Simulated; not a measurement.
# Tl2HgSnBe4, r2SCAN0: a self-consistent calculation at fixed positions

Program: an electronic-structure code (development build), plane waves with its own PAW datasets. The cell is a known structure type with other elements put in, at an estimated volume. It was generated, and needn't be a real material.

## Input

Lengths are in Å, energies in eV and positions fractional. Keys for the starting density, mixing and convergence are left out.

```yaml
crystal:
  lattice:
    - [-3.519299, 3.519299, 2.999597]
    - [3.519299, -3.519299, 2.999597]
    - [3.519299, 3.519299, -2.999597]
  atoms:
    - { symbol: Tl, position: [0.5, 0.0, 0.5] }
    - { symbol: Tl, position: [0.0, 0.5, 0.5] }
    - { symbol: Hg, position: [0.5, 0.5, 0.0] }
    - { symbol: Sn, position: [0.0, 0.0, 0.0] }
    - { symbol: Be, position: [0.42321, 0.42321, 0.36514] }
    - { symbol: Be, position: [0.57679, 0.94193, 0.0] }
    - { symbol: Be, position: [0.05807, 0.05807, 0.63486] }
    - { symbol: Be, position: [0.94193, 0.57679, 0.0] }
kpoints:
  mp_grid: { grid: [2, 2, 2], shift: [0, 0, 0] }
magnetization:
  spin_polarized: false
scf:
  occupations: { method: cold, width: 0.0182 }
hamiltonian:
  pseudopotentials: { kind: paw }
  xc: r2scan0
basis:
  ecutwfc: 500
```

## Result

The hybrid ran on the mesh above. Its free energy and density were then corrected to a 4×4×4 mesh, by adding the change that an r2SCAN run showed between the two meshes.

- Free energy: -43141.0810 eV per cell, -5392.6351 eV per atom (its zero depends on the PAW datasets)
- Valence electrons: 68
- k-points at the start of the run: 4
- Spin: not polarised

Electrons near each atom are the smooth valence density's integral over a sphere (radii in Å: Tl 1.40, Hg 1.40, Sn 1.40, Be 1.31). The spheres may overlap, only waves up to 11 Å⁻¹ are summed, and the values aren't ionic charges.

| Atom | Electrons |
|---|---|
| Tl 1 | 11.35 |
| Tl 2 | 11.35 |
| Hg 3 | 18.82 |
| Sn 4 | 12.56 |
| Be 5 | 1.60 |
| Be 6 | 1.60 |
| Be 7 | 1.60 |
| Be 8 | 1.60 |

Long-wave Fourier components of the smooth valence density, as its integral over the cell times exp(-iG·r), in electrons:

| h k l | d, Å | Re | Im |
|---|---|---|---|
| 0 0 1 | 4.977 | 8.48 | 0.00 |
| 1 -1 0 | 4.977 | 8.48 | 0.00 |
| 0 1 -1 | 4.566 | -5.18 | 0.00 |
| 0 1 0 | 4.566 | -5.18 | 0.00 |
| 1 0 0 | 4.566 | -5.18 | 0.00 |
| 1 0 -1 | 4.566 | -5.18 | 0.00 |
| 1 -1 1 | 3.519 | 37.7 | 0.00 |
| 1 -1 -1 | 3.519 | 37.7 | 0.00 |
| 1 1 -1 | 3.000 | 32.9 | 0.00 |
| 0 1 1 | 2.787 | -4.09 | 1.08 |
| 0 1 -2 | 2.787 | -4.09 | 1.08 |
| 1 0 1 | 2.787 | -4.09 | 1.08 |
| 1 0 -2 | 2.787 | -4.09 | 1.08 |
| 1 -2 0 | 2.787 | -4.09 | 1.08 |

This state isn't known to be the ground state.
